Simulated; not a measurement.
# Lu3Na3S6, a composed functional: a self-consistent calculation at fixed positions

Program: an electronic-structure code (development build), plane waves with its own PAW datasets. The cell is a slab in vacuum. It was generated, and needn't be a real material.

## Input

Lengths are in Å, energies in eV and positions fractional. Keys for the starting density, mixing and convergence are left out.

```yaml
crystal:
  lattice:
    - [14.522443, 0.0, 0.0]
    - [0.618536, 4.076908, 0.0]
    - [0.0, 0.0, 20.71514403]
  atoms:
    - { symbol: Lu, position: [0.429132, 0.029543, 0.41276461] }
    - { symbol: Lu, position: [0.984247, 0.71434, 0.47200442] }
    - { symbol: Lu, position: [0.5286, 0.376169, 0.54020667] }
    - { symbol: Na, position: [0.697257, 0.897445, 0.43514856] }
    - { symbol: Na, position: [0.234522, 0.441151, 0.51118843] }
    - { symbol: Na, position: [0.796473, 0.240663, 0.57269143] }
    - { symbol: S, position: [0.815261, 0.386893, 0.45774211] }
    - { symbol: S, position: [0.389062, 0.994041, 0.52779896] }
    - { symbol: S, position: [0.972198, 0.596178, 0.58967218] }
    - { symbol: S, position: [0.535232, 0.416481, 0.41032783] }
    - { symbol: S, position: [0.101206, 0.089582, 0.48896273] }
    - { symbol: S, position: [0.661937, 0.957379, 0.56455858] }
kpoints:
  mp_grid: { grid: [2, 5, 1], shift: [0.5, 0.0, 0.0] }
magnetization:
  spin_polarized: false
scf:
  occupations: { method: fermi_dirac, width: 0.027 }
  lower_state_search: "off"
hamiltonian:
  pseudopotentials: { kind: paw }
  xc: { exchange: r2scan, correlation: pbesol }
efield:
  axis: 3
  dipole_correction: true
basis:
  ecutwfc: 500
```

## Result

- Free energy: -54203.0715 eV per cell, -4516.9226 eV per atom (its zero depends on the PAW datasets)
- Energy extrapolated to zero smearing: -54203.0678 eV per cell
- Valence electrons: 138
- k-points at the start of the run: 5
- Spin: not polarised

Electrons near each atom are the smooth valence density's integral over a sphere (radii in Å: Lu 1.40, Na 1.40, S 1.32). The spheres may overlap, only waves up to 11 Å⁻¹ are summed, and the values aren't ionic charges.

| Atom | Electrons |
|---|---|
| Lu 1 | 22.92 |
| Lu 2 | 22.78 |
| Lu 3 | 22.77 |
| Na 4 | 8.31 |
| Na 5 | 8.24 |
| Na 6 | 8.38 |
| S 7 | 5.31 |
| S 8 | 5.44 |
| S 9 | 5.16 |
| S 10 | 5.51 |
| S 11 | 5.36 |
| S 12 | 5.39 |

Long-wave Fourier components of the smooth valence density, as its integral over the cell times exp(-iG·r), in electrons:

| h k l | d, Å | Re | Im |
|---|---|---|---|
| 0 0 1 | 20.715 | -127 | -8.53 |
| 1 0 0 | 14.358 | -21.2 | 9.80 |
| 1 0 1 | 11.801 | 11.5 | -1.95 |
| 1 0 -1 | 11.801 | 23.3 | -15.4 |
| 0 0 2 | 10.358 | 98.8 | 13.7 |
| 1 0 2 | 8.400 | 2.31 | -2.78 |
| 1 0 -2 | 8.400 | -16.6 | 13.7 |
| 2 0 0 | 7.179 | 42.6 | 10.8 |
| 0 0 3 | 6.905 | -61.2 | -13.8 |
| 2 0 1 | 6.783 | -31.5 | -15.1 |
| 2 0 -1 | 6.783 | -46.8 | -1.96 |
| 1 0 3 | 6.223 | -15.4 | 1.29 |
| 1 0 -3 | 6.223 | 3.40 | -2.63 |
| 2 0 2 | 5.900 | 17.1 | 13.5 |

This state isn't known to be the ground state.
